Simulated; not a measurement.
# LaTe, LDA with spin-orbit coupling: a self-consistent calculation at fixed positions

Program: an electronic-structure code (development build), plane waves with its own PAW datasets. The cell is a known structure type with other elements put in, at an estimated volume. It was generated, and needn't be a real material.

## Input

Lengths are in Å, energies in eV and positions fractional. Keys for the starting density, mixing and convergence are left out.

```yaml
crystal:
  lattice:
    - [0.0, 3.188837, 3.188837]
    - [3.188837, 0.0, 3.188837]
    - [3.188837, 3.188837, 0.0]
  atoms:
    - { symbol: La, position: [0.0, 0.0, 0.0] }
    - { symbol: Te, position: [0.5, 0.5, 0.5] }
kpoints:
  mp_grid: { grid: [5, 5, 5], shift: [0.0, 0.0, 0.0] }
magnetization:
  noncollinear: true
  spin_orbit: true
scf:
  occupations: { method: fermi_dirac }
hamiltonian:
  pseudopotentials: { kind: paw_fr }
  xc: lda
basis:
  ecutwfc: 420
```

## Result

- Free energy: -12914.3540 eV per cell, -6457.1770 eV per atom (its zero depends on the PAW datasets)
- Energy extrapolated to zero smearing: -12914.3319 eV per cell
- Valence electrons: 27
- k-points at the start of the run: 10
- Spin: spinor wavefunctions, with every site's spin moment under 0.01 μB

Electrons near each atom are the smooth valence density's integral over a sphere (radii in Å: La 1.40, Te 1.40). The spheres may overlap, only waves up to 11 Å⁻¹ are summed, and the values aren't ionic charges.

| Atom | Electrons |
|---|---|
| La 1 | 8.23 |
| Te 2 | 14.30 |

Long-wave Fourier components of the smooth valence density, as its integral over the cell times exp(-iG·r), in electrons:

| h k l | d, Å | Re | Im |
|---|---|---|---|
| 0 0 1 | 3.682 | -5.66 | 0.00 |
| 0 1 0 | 3.682 | -5.66 | 0.00 |
| 1 0 0 | 3.682 | -5.66 | 0.00 |
| 1 1 1 | 3.682 | -5.66 | 0.00 |
| 0 1 1 | 3.189 | 14.3 | 0.00 |
| 1 0 1 | 3.189 | 14.3 | 0.00 |
| 1 1 0 | 3.189 | 14.3 | 0.00 |
| 1 2 1 | 2.255 | 9.10 | 0.00 |
| 2 1 1 | 2.255 | 9.10 | 0.00 |
| 0 1 -1 | 2.255 | 9.10 | 0.00 |
| 1 0 -1 | 2.255 | 9.10 | 0.00 |
| 1 1 2 | 2.255 | 9.10 | 0.00 |
| 1 -1 0 | 2.255 | 9.10 | 0.00 |
| 0 1 2 | 1.923 | -4.38 | 0.00 |

This state isn't known to be the ground state.
